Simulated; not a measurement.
# Cu2S4FeSn, PBE: a self-consistent calculation at fixed positions

Program: an electronic-structure code (development build), plane waves with its own PAW datasets. The cell is a crystal's, with a point defect. It was generated, and needn't be a real material.

## Input

Lengths are in Å, energies in eV and positions fractional. Keys for the starting density, mixing and convergence are left out.

```yaml
crystal:
  lattice:
    - [5.321252, 0.001465, 0.00019]
    - [0.001465, 5.324787, 0.002375]
    - [0.00019, 0.002375, 5.318055]
  atoms:
    - { symbol: Cu, position: [0.979374, 0.529485, 0.53932] }
    - { symbol: Cu, position: [0.457701, 0.970557, 0.481581] }
    - { symbol: S, position: [0.241632, 0.328326, 0.231921] }
    - { symbol: Fe, position: [0.261905, 0.729269, 0.738066] }
    - { symbol: S, position: [0.773619, 0.743613, 0.292277] }
    - { symbol: S, position: [0.69453, 0.221372, 0.772541] }
    - { symbol: Sn, position: [0.012925, 0.005074, 0.000178] }
    - { symbol: S, position: [0.479242, 0.522259, 0.973843] }
kpoints:
  mp_grid: { grid: [4, 4, 4], shift: [0.5, 0.5, 0.0] }
magnetization:
  spin_polarized: false
scf:
  occupations: { method: fermi_dirac }
  lower_state_search: "off"
hamiltonian:
  pseudopotentials: { kind: paw }
  xc: pbe
basis:
  ecutwfc: 420
```

## Result

- Free energy: -27359.3561 eV per cell, -3419.9195 eV per atom (its zero depends on the PAW datasets)
- Energy extrapolated to zero smearing: -27359.2526 eV per cell
- Valence electrons: 92
- k-points at the start of the run: 32
- Spin: not polarised

Electrons near each atom are the smooth valence density's integral over a sphere (radii in Å: Cu 1.40, S 1.32, Fe 1.40, Sn 1.40). The spheres may overlap, only waves up to 11 Å⁻¹ are summed, and the values aren't ionic charges.

| Atom | Electrons |
|---|---|
| Cu 1 | 18.97 |
| Cu 2 | 18.67 |
| S 3 | 5.46 |
| Fe 4 | 16.35 |
| S 5 | 5.54 |
| S 6 | 5.42 |
| Sn 7 | 12.45 |
| S 8 | 5.64 |

Long-wave Fourier components of the smooth valence density, as the integral over the cell of the density times exp(-iG·r), in electrons:

| h k l | d, Å | Re | Im |
|---|---|---|---|
| 0 1 0 | 5.325 | 3.54 | 16.9 |
| 1 0 0 | 5.321 | 5.62 | -13.7 |
| 0 0 1 | 5.318 | -19.1 | 12.7 |
| 1 1 0 | 3.765 | -8.06 | -2.77 |
| 0 1 1 | 3.764 | -3.50 | -13.6 |
| 1 -1 0 | 3.763 | -27.6 | -2.62 |
| 1 0 1 | 3.762 | 14.4 | 3.18 |
| 1 0 -1 | 3.761 | -2.60 | -1.25 |
| 0 1 -1 | 3.761 | 15.2 | -2.82 |
| 1 1 1 | 3.074 | 36.6 | 22.1 |
| 1 -1 -1 | 3.073 | 39.0 | 26.1 |
| 1 1 -1 | 3.072 | 39.6 | -12.6 |
| 1 -1 1 | 3.071 | 38.5 | -14.2 |
| 0 2 0 | 2.662 | 19.3 | -2.96 |

This state isn't known to be the ground state. Spin polarisation was switched off, and a magnetic state may lie much lower.
